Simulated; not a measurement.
# CeErIr4, PBEsol: a self-consistent calculation at fixed positions

Program: an electronic-structure code (development build), plane waves with its own PAW datasets. The cell is a crystal's, with a point defect. It was generated, and needn't be a real material.

## Input

Lengths are in Å, energies in eV and positions fractional. Keys for the starting density, mixing and convergence are left out.

```yaml
crystal:
  lattice:
    - [-0.018832, 3.91238, 3.888549]
    - [3.851501, 0.002847, 3.866869]
    - [3.811594, 3.850792, 0.042755]
  atoms:
    - { symbol: Ce, position: [0.998677, 0.00065, 0.016854] }
    - { symbol: Er, position: [0.251669, 0.235945, 0.264644] }
    - { symbol: Ir, position: [0.627003, 0.620175, 0.612877] }
    - { symbol: Ir, position: [0.137364, 0.617948, 0.643291] }
    - { symbol: Ir, position: [0.625212, 0.646349, 0.098977] }
    - { symbol: Ir, position: [0.619032, 0.1082, 0.665432] }
kpoints:
  mp_grid: { grid: [4, 4, 4], shift: [0.0, 0.0, 0.0] }
magnetization:
  spin_polarized: false
scf:
  occupations: { method: tetrahedron }
  lower_state_search: "off"
hamiltonian:
  pseudopotentials: { kind: paw }
  xc: pbesol
basis:
  ecutwfc: 420
```

## Result

- Free energy: -65656.5262 eV per cell, -10942.7544 eV per atom (its zero depends on the PAW datasets)
- Valence electrons: 102
- k-points at the start of the run: 36
- Spin: not polarised

Electrons near each atom are the smooth valence density's integral over a sphere (radii in Å: Ce 1.40, Er 1.40, Ir 1.40). The spheres may overlap, only waves up to 11 Å⁻¹ are summed, and the values aren't ionic charges.

| Atom | Electrons |
|---|---|
| Ce 1 | 9.37 |
| Er 2 | 20.06 |
| Ir 3 | 15.98 |
| Ir 4 | 15.99 |
| Ir 5 | 16.08 |
| Ir 6 | 16.06 |

Long-wave Fourier components of the smooth valence density, as its integral over the cell times exp(-iG·r), in electrons:

| h k l | d, Å | Re | Im |
|---|---|---|---|
| 1 0 0 | 4.495 | -12.3 | 0.04 |
| 1 1 1 | 4.466 | -13.8 | 1.50 |
| 0 1 0 | 4.462 | -8.00 | 2.43 |
| 0 0 1 | 4.401 | -8.33 | 4.08 |
| 1 0 1 | 3.879 | -11.6 | 1.00 |
| 1 1 0 | 3.856 | -12.9 | -1.29 |
| 0 1 1 | 3.841 | -8.38 | -0.71 |
| 2 1 1 | 2.758 | 17.6 | 0.19 |
| 1 -1 0 | 2.750 | 17.3 | 1.24 |
| 1 2 1 | 2.729 | 17.1 | -2.34 |
| 1 0 -1 | 2.713 | 16.8 | 4.45 |
| 0 1 -1 | 2.712 | 17.7 | 3.30 |
| 1 1 2 | 2.709 | 16.4 | -10.9 |
| 2 0 1 | 2.355 | 17.2 | 19.2 |

This state isn't known to be the ground state.
